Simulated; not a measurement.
# HSiGaCa, PBE: a self-consistent calculation at fixed positions

Program: an electronic-structure code (development build), plane waves with its own PAW datasets. The cell is a known structure type with other elements put in, then strained and with its atoms displaced. It was generated, and needn't be a real material.

## Input

Lengths are in Å, energies in eV and positions fractional. Keys for the starting density, mixing and convergence are left out.

```yaml
crystal:
  lattice:
    - [4.047986, 0.027239, -0.026421]
    - [-2.000403, 3.558041, 0.003182]
    - [-0.030759, -0.013481, 4.822802]
  atoms:
    - { symbol: H, position: [0.660675, 0.315151, 0.92998] }
    - { symbol: Si, position: [0.336364, 0.678441, 0.427782] }
    - { symbol: Ga, position: [0.651069, 0.323765, 0.562738] }
    - { symbol: Ca, position: [0.982234, 0.975097, 0.993425] }
kpoints:
  mp_grid: { grid: [5, 5, 4], shift: [0.0, 0.0, 0.0] }
magnetization:
  spin_polarized: false
scf:
  occupations: { method: fermi_dirac }
  lower_state_search: "off"
hamiltonian:
  pseudopotentials: { kind: paw }
  xc: pbe
basis:
  ecutwfc: 420
```

## Result

- Free energy: -6252.9733 eV per cell, -1563.2433 eV per atom (its zero depends on the PAW datasets)
- Energy extrapolated to zero smearing: -6252.9698 eV per cell
- Valence electrons: 28
- k-points at the start of the run: 51
- Spin: not polarised

Electrons near each atom are the smooth valence density's integral over a sphere (radii in Å: H 0.66, Si 1.40, Ga 1.40, Ca 1.40). The spheres may overlap, only waves up to 11 Å⁻¹ are summed, and the values aren't ionic charges.

| Atom | Electrons |
|---|---|
| H 1 | 0.67 |
| Si 2 | 3.37 |
| Ga 3 | 12.28 |
| Ca 4 | 8.45 |

Long-wave Fourier components of the smooth valence density, as its integral over the cell times exp(-iG·r), in electrons:

| h k l | d, Å | Re | Im |
|---|---|---|---|
| 0 0 1 | 4.822 | -4.09 | 3.81 |
| 0 1 0 | 3.571 | 0.77 | -7.04 |
| 1 0 0 | 3.542 | -0.77 | 7.96 |
| 1 -1 0 | 3.502 | 0.32 | -8.24 |
| 0 1 -1 | 2.878 | 5.42 | 8.06 |
| 1 0 -1 | 2.874 | 13.7 | -3.12 |
| 0 1 1 | 2.863 | 12.7 | 5.59 |
| 1 -1 -1 | 2.845 | 5.62 | 7.05 |
| 1 0 1 | 2.836 | 6.73 | -6.48 |
| 1 -1 1 | 2.822 | 12.7 | 4.47 |
| 0 0 2 | 2.411 | 10.8 | -4.52 |
| 1 1 0 | 2.064 | 11.1 | 2.17 |
| 1 -2 0 | 2.040 | 11.1 | -0.98 |
| 2 -1 0 | 2.024 | 11.0 | 1.17 |

This state isn't known to be the ground state.
